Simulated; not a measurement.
# O8W2Mn2, a composed functional: a self-consistent calculation at fixed positions

Program: an electronic-structure code (development build), plane waves with its own PAW datasets. The cell is a slab in vacuum. It was generated, and needn't be a real material.

## Input

Lengths are in Å, energies in eV and positions fractional. Keys for the starting density, mixing and convergence are left out.

```yaml
crystal:
  lattice:
    - [4.934536, 0.0, 0.0]
    - [-0.098102, 5.946029, 0.0]
    - [0.0, 0.0, 14.497786]
  atoms:
    - { symbol: O, position: [0.278788, 0.374122, 0.195308] }
    - { symbol: O, position: [0.733148, 0.378714, 0.105956] }
    - { symbol: O, position: [0.755507, 0.655916, 0.276608] }
    - { symbol: O, position: [0.243805, 0.62809, 0.02293] }
    - { symbol: O, position: [0.222126, 0.099235, 0.039895] }
    - { symbol: O, position: [0.805074, 0.127081, 0.247459] }
    - { symbol: O, position: [0.790683, 0.900802, 0.07695] }
    - { symbol: O, position: [0.22187, 0.915217, 0.211784] }
    - { symbol: W, position: [0.999638, 0.182326, 0.146198] }
    - { symbol: W, position: [0.006749, 0.833062, 0.318044] }
    - { symbol: Mn, position: [0.524809, 0.683167, 0.152528] }
    - { symbol: Mn, position: [0.522562, 0.315515, 0.319427] }
kpoints:
  mp_grid: { grid: [4, 3, 1], shift: [0.5, 0.5, 0.0] }
magnetization:
  spin_polarized: false
scf:
  occupations: { method: fermi_dirac }
  lower_state_search: "off"
hamiltonian:
  pseudopotentials: { kind: paw }
  xc: { exchange: r2scan, correlation: pbe }
basis:
  ecutwfc: 500
```

## Result

- Free energy: -33124.0037 eV per cell, -2760.3336 eV per atom (its zero depends on the PAW datasets)
- Energy extrapolated to zero smearing: -33123.7257 eV per cell
- Valence electrons: 106
- k-points at the start of the run: 6
- Spin: not polarised

Electrons near each atom are the smooth valence density's integral over a sphere (radii in Å: O 0.95, W 1.40, Mn 1.40). The spheres may overlap, only waves up to 11 Å⁻¹ are summed, and the values aren't ionic charges.

| Atom | Electrons |
|---|---|
| O 1 | 5.69 |
| O 2 | 5.63 |
| O 3 | 5.82 |
| O 4 | 5.16 |
| O 5 | 5.44 |
| O 6 | 5.85 |
| O 7 | 5.41 |
| O 8 | 5.72 |
| W 9 | 13.27 |
| W 10 | 12.82 |
| Mn 11 | 13.91 |
| Mn 12 | 13.85 |

Long-wave Fourier components of the smooth valence density, as its integral over the cell times exp(-iG·r), in electrons:

| h k l | d, Å | Re | Im |
|---|---|---|---|
| 0 0 1 | 14.498 | 29.2 | -80.0 |
| 0 0 2 | 7.249 | -30.1 | -24.2 |
| 0 1 0 | 5.946 | 2.49 | -0.93 |
| 0 1 1 | 5.501 | -0.52 | -0.49 |
| 0 1 -1 | 5.501 | 3.36 | 2.46 |
| 1 0 0 | 4.934 | -0.23 | 3.09 |
| 0 0 3 | 4.833 | 1.85 | 0.09 |
| 1 0 1 | 4.671 | 8.47 | -3.36 |
| 1 0 -1 | 4.671 | -4.87 | -6.16 |
| 0 1 2 | 4.597 | 0.00 | 1.37 |
| 0 1 -2 | 4.597 | 0.54 | 3.12 |
| 1 0 2 | 4.079 | 1.36 | -8.77 |
| 1 0 -2 | 4.079 | 3.62 | -7.29 |
| 1 -1 0 | 3.828 | 21.9 | -2.60 |

This state isn't known to be the ground state.
